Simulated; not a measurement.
# Pd4Tl8, PBE: a self-consistent calculation at fixed positions

Program: an electronic-structure code (development build), plane waves with its own PAW datasets. The cell is a known structure type with other elements put in, then strained and with its atoms displaced. It was generated, and needn't be a real material.

## Input

Lengths are in Å, energies in eV and positions fractional. Keys for the starting density, mixing and convergence are left out.

```yaml
crystal:
  lattice:
    - [6.509738, 0.021541, -0.033112]
    - [0.021541, 6.381893, 0.025177]
    - [-0.033112, 0.025177, 6.495548]
  atoms:
    - { symbol: Pd, position: [0.012594, 0.003366, 0.999062] }
    - { symbol: Pd, position: [0.534548, 0.983817, 0.514745] }
    - { symbol: Pd, position: [0.485987, 0.493986, 0.036764] }
    - { symbol: Pd, position: [0.027669, 0.491785, 0.513463] }
    - { symbol: Tl, position: [0.368066, 0.412066, 0.403706] }
    - { symbol: Tl, position: [0.136118, 0.621397, 0.856565] }
    - { symbol: Tl, position: [0.879777, 0.11778, 0.601189] }
    - { symbol: Tl, position: [0.620465, 0.859614, 0.117782] }
    - { symbol: Tl, position: [0.625978, 0.627418, 0.624726] }
    - { symbol: Tl, position: [0.864394, 0.420849, 0.114298] }
    - { symbol: Tl, position: [0.089478, 0.872287, 0.358206] }
    - { symbol: Tl, position: [0.367094, 0.117416, 0.895288] }
kpoints:
  mp_grid: { grid: [3, 3, 3], shift: [0.0, 0.5, 0.0] }
magnetization:
  spin_polarized: false
scf:
  occupations: { method: fermi_dirac }
  lower_state_search: "off"
hamiltonian:
  pseudopotentials: { kind: paw }
  xc: pbe
basis:
  ecutwfc: 420
```

## Result

- Free energy: -119440.3737 eV per cell, -9953.3645 eV per atom (its zero depends on the PAW datasets)
- Energy extrapolated to zero smearing: -119440.2804 eV per cell
- Valence electrons: 176
- k-points at the start of the run: 14
- Spin: not polarised

Electrons near each atom are the smooth valence density's integral over a sphere (radii in Å: Pd 1.40, Tl 1.40). The spheres may overlap, only waves up to 11 Å⁻¹ are summed, and the values aren't ionic charges.

| Atom | Electrons |
|---|---|
| Pd 1 | 17.48 |
| Pd 2 | 17.48 |
| Pd 3 | 17.57 |
| Pd 4 | 17.67 |
| Tl 5 | 11.57 |
| Tl 6 | 11.49 |
| Tl 7 | 11.51 |
| Tl 8 | 11.45 |
| Tl 9 | 11.50 |
| Tl 10 | 11.41 |
| Tl 11 | 11.48 |
| Tl 12 | 11.44 |

Long-wave Fourier components of the smooth valence density, as its integral over the cell times exp(-iG·r), in electrons:

| h k l | d, Å | Re | Im |
|---|---|---|---|
| 1 0 0 | 6.509 | 1.40 | -1.26 |
| 0 0 1 | 6.495 | -0.97 | -0.56 |
| 0 1 0 | 6.382 | -3.81 | 5.93 |
| 1 0 -1 | 4.622 | -4.08 | -5.68 |
| 1 0 1 | 4.574 | 0.19 | -2.33 |
| 1 1 0 | 4.572 | -0.18 | 4.26 |
| 0 1 1 | 4.570 | 3.49 | 2.45 |
| 1 -1 0 | 4.542 | 4.69 | 8.24 |
| 0 1 -1 | 4.534 | -0.50 | -3.30 |
| 1 -1 -1 | 3.744 | 29.9 | -6.39 |
| 1 1 -1 | 3.742 | 26.1 | -1.77 |
| 1 1 1 | 3.736 | 26.2 | -13.2 |
| 1 -1 1 | 3.700 | 25.1 | -19.7 |
| 2 0 0 | 3.255 | 48.0 | -8.74 |

This state isn't known to be the ground state.
